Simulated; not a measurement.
# Se4Bi2Cd2I2, r2SCAN with spin-orbit coupling: a self-consistent calculation at fixed positions

Program: an electronic-structure code (development build), plane waves with its own PAW datasets. The cell is a crystal's, with a point defect. It was generated, and needn't be a real material.

## Input

Lengths are in Å, energies in eV and positions fractional. Keys for the starting density, mixing and convergence are left out.

```yaml
crystal:
  lattice:
    - [-0.034276, 4.168374, -0.038764]
    - [6.777442, -2.140029, 0.008749]
    - [0.170831, 0.092964, -10.34579]
  atoms:
    - { symbol: Se, position: [0.329286, 0.596259, 0.294656] }
    - { symbol: Bi, position: [0.714202, 0.424934, 0.657255] }
    - { symbol: Cd, position: [0.972736, 0.991029, 0.485219] }
    - { symbol: Cd, position: [0.080187, 0.992795, 0.001097] }
    - { symbol: I, position: [0.326798, 0.73227, 0.916932] }
    - { symbol: I, position: [0.607697, 0.248312, 0.075525] }
    - { symbol: Se, position: [0.917688, 0.83891, 0.222988] }
    - { symbol: Se, position: [0.129266, 0.211179, 0.734237] }
    - { symbol: Se, position: [0.405249, 0.73694, 0.519391] }
    - { symbol: Bi, position: [0.600226, 0.25252, 0.425045] }
kpoints:
  mp_grid: { grid: [5, 3, 2], shift: [0.5, 0.0, 0.5] }
magnetization:
  noncollinear: true
  spin_orbit: true
scf:
  occupations: { method: fermi_dirac }
hamiltonian:
  pseudopotentials: { kind: paw_fr }
  xc: r2scan
basis:
  ecutwfc: 500
```

## Result

- Free energy: -78206.3029 eV per cell, -7820.6303 eV per atom (its zero depends on the PAW datasets)
- Energy extrapolated to zero smearing: -78206.2702 eV per cell
- Valence electrons: 168
- k-points at the start of the run: 15
- Spin: spinor wavefunctions, with every site's spin moment under 0.01 μB

Electrons near each atom are the smooth valence density's integral over a sphere (radii in Å: Se 1.40, Bi 1.40, Cd 1.40, I 1.40). The spheres may overlap, only waves up to 11 Å⁻¹ are summed, and the values aren't ionic charges.

| Atom | Electrons |
|---|---|
| Se 1 | 14.73 |
| Bi 2 | 12.96 |
| Cd 3 | 18.80 |
| Cd 4 | 18.91 |
| I 5 | 15.18 |
| I 6 | 15.19 |
| Se 7 | 14.95 |
| Se 8 | 15.07 |
| Se 9 | 15.00 |
| Bi 10 | 13.01 |

Long-wave Fourier components of the smooth valence density, as its integral over the cell times exp(-iG·r), in electrons:

| h k l | d, Å | Re | Im |
|---|---|---|---|
| 0 0 1 | 10.344 | -10.2 | -8.64 |
| 0 1 0 | 6.758 | 21.2 | 4.04 |
| 0 1 1 | 5.706 | 27.1 | -4.03 |
| 0 1 -1 | 5.611 | -6.66 | 5.15 |
| 0 0 2 | 5.172 | 26.6 | -0.85 |
| 0 1 2 | 4.144 | 15.9 | 6.02 |
| 0 1 -2 | 4.072 | 49.1 | 2.99 |
| 1 -1 0 | 4.001 | 17.1 | -3.52 |
| 1 0 0 | 3.964 | 6.59 | -13.3 |
| 1 -1 1 | 3.748 | -8.84 | -17.3 |
| 1 0 1 | 3.730 | 15.2 | -6.93 |
| 1 -1 -1 | 3.717 | 0.60 | -13.5 |
| 1 0 -1 | 3.673 | -3.11 | -14.8 |
| 0 0 3 | 3.448 | 5.14 | -0.60 |

This state isn't known to be the ground state.
